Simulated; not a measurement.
# Zr2C5Al4, a composed functional: a self-consistent calculation at fixed positions

Program: an electronic-structure code (development build), plane waves with its own PAW datasets. The cell is a crystal's, with a point defect. It was generated, and needn't be a real material.

## Input

Lengths are in Å, energies in eV and positions fractional. Keys for the starting density, mixing and convergence are left out.

```yaml
crystal:
  lattice:
    - [3.379817, -0.011385, 0.010236]
    - [-1.699768, 2.800831, -0.016585]
    - [-1.651134, 0.882997, 13.646844]
  atoms:
    - { symbol: Zr, position: [0.63791, 0.365788, 0.886716] }
    - { symbol: C, position: [0.169896, 0.819932, 0.524214] }
    - { symbol: Al, position: [0.363264, 0.655229, 0.054811] }
    - { symbol: Al, position: [0.988721, 0.001104, 0.002434] }
    - { symbol: C, position: [0.268869, 0.73519, 0.801144] }
    - { symbol: Al, position: [0.083493, 0.955802, 0.205247] }
    - { symbol: Zr, position: [0.910489, 0.098133, 0.69353] }
    - { symbol: C, position: [0.523536, 0.491061, 0.596511] }
    - { symbol: C, position: [0.387812, 0.60498, 0.195819] }
    - { symbol: Al, position: [0.451982, 0.552159, 0.351173] }
    - { symbol: C, position: [0.12532, 0.881369, 0.384408] }
kpoints:
  mp_grid: { grid: [6, 6, 2], shift: [0.5, 0.5, 0.5] }
magnetization:
  spin_polarized: false
scf:
  occupations: { method: fermi_dirac }
  lower_state_search: "off"
hamiltonian:
  pseudopotentials: { kind: paw }
  xc:
    exchange: { pbe: { weight: 1.0, kappa: 1.073, mu: 0.1997 } }
    correlation: pbe
total_charge: -1
basis:
  ecutwfc: 420
```

## Result

- Free energy: -11721.0200 eV per cell, -1065.5473 eV per atom (its zero depends on the PAW datasets)
- Energy extrapolated to zero smearing: -11720.9639 eV per cell
- Valence electrons: 57
- k-points at the start of the run: 36
- Spin: not polarised

Electrons near each atom are the smooth valence density's integral over a sphere (radii in Å: Zr 1.40, C 1.06, Al 1.40). The spheres may overlap, only waves up to 11 Å⁻¹ are summed, and the values aren't ionic charges.

| Atom | Electrons |
|---|---|
| Zr 1 | 10.82 |
| C 2 | 3.23 |
| Al 3 | 3.53 |
| Al 4 | 3.72 |
| C 5 | 3.90 |
| Al 6 | 3.31 |
| Zr 7 | 10.36 |
| C 8 | 3.58 |
| C 9 | 4.25 |
| Al 10 | 3.11 |
| C 11 | 3.96 |

Long-wave Fourier components of the smooth valence density, as its integral over the cell times exp(-iG·r), in electrons:

| h k l | d, Å | Re | Im |
|---|---|---|---|
| 0 0 1 | 13.655 | 1.87 | 12.7 |
| 0 0 2 | 6.828 | -5.44 | 2.07 |
| 0 0 3 | 4.552 | 0.03 | 3.80 |
| 0 0 4 | 3.414 | -6.08 | 5.84 |
| 1 -1 -1 | 2.892 | -1.86 | -0.46 |
| 1 0 0 | 2.877 | -0.36 | -0.34 |
| 1 -1 0 | 2.876 | 1.72 | -1.62 |
| 1 0 -1 | 2.855 | 1.37 | 2.11 |
| 0 1 0 | 2.790 | -0.65 | 0.13 |
| 1 -1 -2 | 2.784 | -11.7 | -3.13 |
| 1 0 1 | 2.776 | -10.9 | 4.68 |
| 0 1 1 | 2.766 | 1.12 | -2.27 |
| 1 -1 1 | 2.743 | -2.51 | -1.62 |
| 0 0 5 | 2.731 | -2.22 | -0.39 |

This state isn't known to be the ground state.
